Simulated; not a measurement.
# PdF2Cs2Br4, PBE: a self-consistent calculation at fixed positions

Program: an electronic-structure code (development build), plane waves with its own PAW datasets. The cell is a known structure type with other elements put in, then strained and with its atoms displaced. It was generated, and needn't be a real material.

## Input

Lengths are in Å, energies in eV and positions fractional. Keys for the starting density, mixing and convergence are left out.

```yaml
crystal:
  lattice:
    - [-4.15896, 3.991387, 4.293036]
    - [4.171273, -3.831841, 4.155456]
    - [3.927405, 3.600286, -4.14395]
  atoms:
    - { symbol: Pd, position: [0.999142, 0.003316, 0.008046] }
    - { symbol: F, position: [0.353869, 0.351027, 0.010777] }
    - { symbol: F, position: [0.65216, 0.647774, 0.994351] }
    - { symbol: Cs, position: [0.752441, 0.253918, 0.502339] }
    - { symbol: Cs, position: [0.260118, 0.758597, 0.511989] }
    - { symbol: Br, position: [0.205497, 0.204677, 0.401623] }
    - { symbol: Br, position: [0.204492, 0.794141, 0.99993] }
    - { symbol: Br, position: [0.796544, 0.80377, 0.601122] }
    - { symbol: Br, position: [0.790664, 0.203821, 0.999287] }
kpoints:
  mp_grid: { grid: [3, 3, 4], shift: [0.0, 0.0, 0.5] }
magnetization:
  spin_polarized: false
scf:
  occupations: { method: gaussian, width: 0.0752 }
  lower_state_search: "off"
hamiltonian:
  pseudopotentials: { kind: paw }
  xc: pbe
basis:
  ecutwfc: 420
```

## Result

- Free energy: -31065.2578 eV per cell, -3451.6953 eV per atom (its zero depends on the PAW datasets)
- Energy extrapolated to zero smearing: -31065.2323 eV per cell
- Valence electrons: 78
- k-points at the start of the run: 18
- Spin: not polarised

Electrons near each atom are the smooth valence density's integral over a sphere (radii in Å: Pd 1.40, F 0.96, Cs 1.40, Br 1.40). The spheres may overlap, only waves up to 11 Å⁻¹ are summed, and the values aren't ionic charges.

| Atom | Electrons |
|---|---|
| Pd 1 | 17.85 |
| F 2 | 6.47 |
| F 3 | 6.47 |
| Cs 4 | 6.71 |
| Cs 5 | 6.71 |
| Br 6 | 6.38 |
| Br 7 | 6.17 |
| Br 8 | 6.28 |
| Br 9 | 6.20 |

Long-wave Fourier components of the smooth valence density, as its integral over the cell times exp(-iG·r), in electrons:

| h k l | d, Å | Re | Im |
|---|---|---|---|
| 0 1 0 | 5.854 | 14.4 | -0.42 |
| 1 0 -1 | 5.827 | 14.9 | 0.93 |
| 1 0 0 | 5.751 | 13.4 | 0.28 |
| 1 -1 0 | 5.701 | 17.8 | 0.25 |
| 0 1 -1 | 5.534 | 14.6 | 0.26 |
| 0 0 1 | 5.373 | 18.6 | -0.34 |
| 1 1 -1 | 4.222 | 17.7 | 0.78 |
| 1 -1 -1 | 4.044 | 21.5 | 1.15 |
| 1 -1 1 | 3.789 | 20.8 | -1.34 |
| 2 0 -1 | 3.435 | 17.1 | 0.41 |
| 2 -1 -1 | 3.375 | 3.38 | 1.13 |
| 1 1 0 | 3.370 | 17.6 | -0.40 |
| 0 2 -1 | 3.352 | 16.9 | -0.60 |
| 1 -2 0 | 3.340 | 2.53 | 0.86 |

This state isn't known to be the ground state.
